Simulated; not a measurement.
# Sb2Au2Na4, a composed functional: a self-consistent calculation at fixed positions

Program: an electronic-structure code (development build), plane waves with its own PAW datasets. The cell is strained, with displaced atoms. It was generated, and needn't be a real material.

## Input

Lengths are in Å, energies in eV and positions fractional. Keys for the starting density, mixing and convergence are left out.

```yaml
crystal:
  lattice:
    - [4.700613, 3.813174, -0.035007]
    - [4.697222, -3.809013, 0.007101]
    - [0.017566, 0.032525, -5.850263]
  atoms:
    - { symbol: Sb, position: [0.189059, 0.797287, 0.759885] }
    - { symbol: Sb, position: [0.803386, 0.206648, 0.242274] }
    - { symbol: Au, position: [0.493446, 0.510699, 0.010474] }
    - { symbol: Au, position: [0.492716, 0.511951, 0.467127] }
    - { symbol: Na, position: [0.650033, 0.978279, 0.755888] }
    - { symbol: Na, position: [0.310524, 0.024759, 0.250655] }
    - { symbol: Na, position: [0.985639, 0.66744, 0.272384] }
    - { symbol: Na, position: [0.995779, 0.341984, 0.760338] }
kpoints:
  mp_grid: { grid: [3, 3, 3], shift: [0.0, 0.0, 0.0] }
magnetization:
  spin_polarized: false
scf:
  occupations: { method: fermi_dirac }
  lower_state_search: "off"
hamiltonian:
  pseudopotentials: { kind: paw }
  xc: { exchange: r2scan, correlation: pbe }
basis:
  ecutwfc: 500
```

## Result

- Free energy: -45279.2613 eV per cell, -5659.9077 eV per atom (its zero depends on the PAW datasets)
- Energy extrapolated to zero smearing: -45279.2588 eV per cell
- Valence electrons: 104
- k-points at the start of the run: 14
- Spin: not polarised

Electrons near each atom are the smooth valence density's integral over a sphere (radii in Å: Sb 1.40, Au 1.40, Na 1.40). The spheres may overlap, only waves up to 11 Å⁻¹ are summed, and the values aren't ionic charges.

| Atom | Electrons |
|---|---|
| Sb 1 | 13.17 |
| Sb 2 | 13.20 |
| Au 3 | 17.88 |
| Au 4 | 17.86 |
| Na 5 | 8.20 |
| Na 6 | 8.22 |
| Na 7 | 8.23 |
| Na 8 | 8.22 |

Long-wave Fourier components of the smooth valence density, as the integral over the cell of the density times exp(-iG·r), in electrons:

| h k l | d, Å | Re | Im |
|---|---|---|---|
| 1 0 0 | 5.922 | -15.8 | -1.26 |
| 0 1 0 | 5.917 | -18.4 | 2.38 |
| 0 0 1 | 5.850 | 1.41 | -4.44 |
| 1 1 0 | 4.699 | 37.0 | -1.90 |
| 1 0 1 | 4.188 | 7.84 | 3.06 |
| 0 1 -1 | 4.170 | 11.3 | -5.07 |
| 0 1 1 | 4.150 | -10.2 | 2.61 |
| 1 0 -1 | 4.136 | -8.82 | -2.84 |
| 1 -1 0 | 3.811 | -1.44 | 1.33 |
| 1 1 1 | 3.674 | 0.49 | -5.65 |
| 1 1 -1 | 3.653 | 2.59 | 3.74 |
| 1 -1 1 | 3.209 | -13.1 | -4.41 |
| 1 -1 -1 | 3.177 | 12.0 | 6.90 |
| 2 0 0 | 2.961 | 16.3 | 1.22 |

This state isn't known to be the ground state.
